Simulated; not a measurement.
# K2Sm2S4, PBEsol +U: a self-consistent calculation at fixed positions

Program: an electronic-structure code (development build), plane waves with its own PAW datasets. The cell matches entry 2020010 of the Crystallography Open Database, at 1.037 times its volume per atom.

## Input

Lengths are in Å, energies in eV and positions fractional. Keys for the starting density, mixing and convergence are left out.

```yaml
crystal:
  lattice:
    - [2.08382291, -1.20309471, 14.77007037]
    - [-2.08382291, 1.20309471, 7.38503518]
    - [2.08382291, 3.60928412, 0.0]
  atoms:
    - { symbol: K, position: [0.0, 0.0, 0.0] }
    - { symbol: K, position: [0.5, 0.0, 0.5] }
    - { symbol: Sm, position: [0.0, 0.5, 0.5], spin: 5, spin_axis: [0.5, 0.86603, 0.0] }
    - { symbol: Sm, position: [0.5, 0.5, 0.0], spin: -5, spin_axis: [0.5, 0.86603, 0.0] }
    - { symbol: S, position: [0.2352, 0.2352, 0.0] }
    - { symbol: S, position: [0.7352, 0.2352, 0.5] }
    - { symbol: S, position: [0.2648, 0.7648, 0.5] }
    - { symbol: S, position: [0.7648, 0.7648, 0.0] }
kpoints:
  mp_grid: { grid: [3, 5, 4], shift: [0.5, 0.0, 0.5] }
magnetization:
  noncollinear: true
  spin_orbit: false
scf:
  occupations: { method: fermi_dirac }
hamiltonian:
  pseudopotentials: { kind: paw }
  xc: pbesol
  hubbard:
    projectors: all-electron-ortho-atomic
    sites: [{ species: Sm, l: f, u_eff: 3.88 }]
basis:
  ecutwfc: 420
```

## Result

- Free energy: -22873.4853 eV per cell, -2859.1857 eV per atom (its zero depends on the PAW datasets)
- Energy extrapolated to zero smearing: -22873.4751 eV per cell
- Valence electrons: 74
- k-points at the start of the run: 30
- Spin: spinor wavefunctions
- Total spin moment of the cell: about (0.0, 0.0, 0.0) μB

Electrons near each atom are the smooth valence density's integral over a sphere (radii in Å: K 1.40, Sm 1.40, S 1.32). The spheres may overlap, only waves up to 11 Å⁻¹ are summed, and the values aren't ionic charges. The spin moments are the program's own, under a smooth weight round each atom that overlaps its neighbours', so an atom can show some of a neighbour's spin and they needn't add up to the total.

| Atom | Electrons | Spin moment (x, y, z), μB |
|---|---|---|
| K 1 | 7.84 | 0.00, 0.00, 0.00 |
| K 2 | 7.84 | 0.00, 0.00, 0.00 |
| Sm 3 | 13.56 | 2.45, 4.24, 0.00 |
| Sm 4 | 13.56 | -2.45, -4.24, 0.00 |
| S 5 | 5.32 | -0.01, -0.02, 0.00 |
| S 6 | 5.32 | 0.01, 0.02, 0.00 |
| S 7 | 5.32 | 0.01, 0.02, 0.00 |
| S 8 | 5.32 | -0.01, -0.02, 0.00 |

Eigenvalues of the Hubbard occupation matrices (spin and orbital together):

- Sm 3 4f: 0.00 0.00 0.00 0.00 0.01 0.01 0.01 0.06 0.14 1.00 1.00 1.00 1.00 1.00
- Sm 4 4f: 0.00 0.00 0.00 0.00 0.01 0.01 0.01 0.06 0.14 1.00 1.00 1.00 1.00 1.00

Long-wave Fourier components of the smooth valence density, as its integral over the cell times exp(-iG·r), in electrons:

| h k l | d, Å | Re | Im |
|---|---|---|---|
| 2 1 0 | 7.385 | -18.2 | 0.00 |
| 4 2 0 | 3.692 | 20.0 | 0.00 |
| 0 1 0 | 3.562 | -6.95 | 0.00 |
| 1 0 1 | 3.562 | -6.94 | 0.00 |
| 1 0 -1 | 3.562 | -6.94 | 0.00 |
| 2 0 0 | 3.432 | 17.7 | 0.00 |
| 1 1 -1 | 3.432 | 17.7 | 0.00 |
| 1 1 1 | 3.432 | 17.7 | 0.00 |
| 3 1 1 | 3.024 | 37.6 | 0.00 |
| 2 2 0 | 3.024 | 37.6 | 0.00 |
| 3 1 -1 | 3.024 | 37.6 | 0.00 |
| 4 1 0 | 2.798 | -2.41 | 0.00 |
| 3 2 -1 | 2.798 | -2.42 | 0.00 |
| 3 2 1 | 2.798 | -2.42 | 0.00 |

This state isn't known to be the ground state. An open f shell has many self-consistent states, and a run often ends in a higher one.
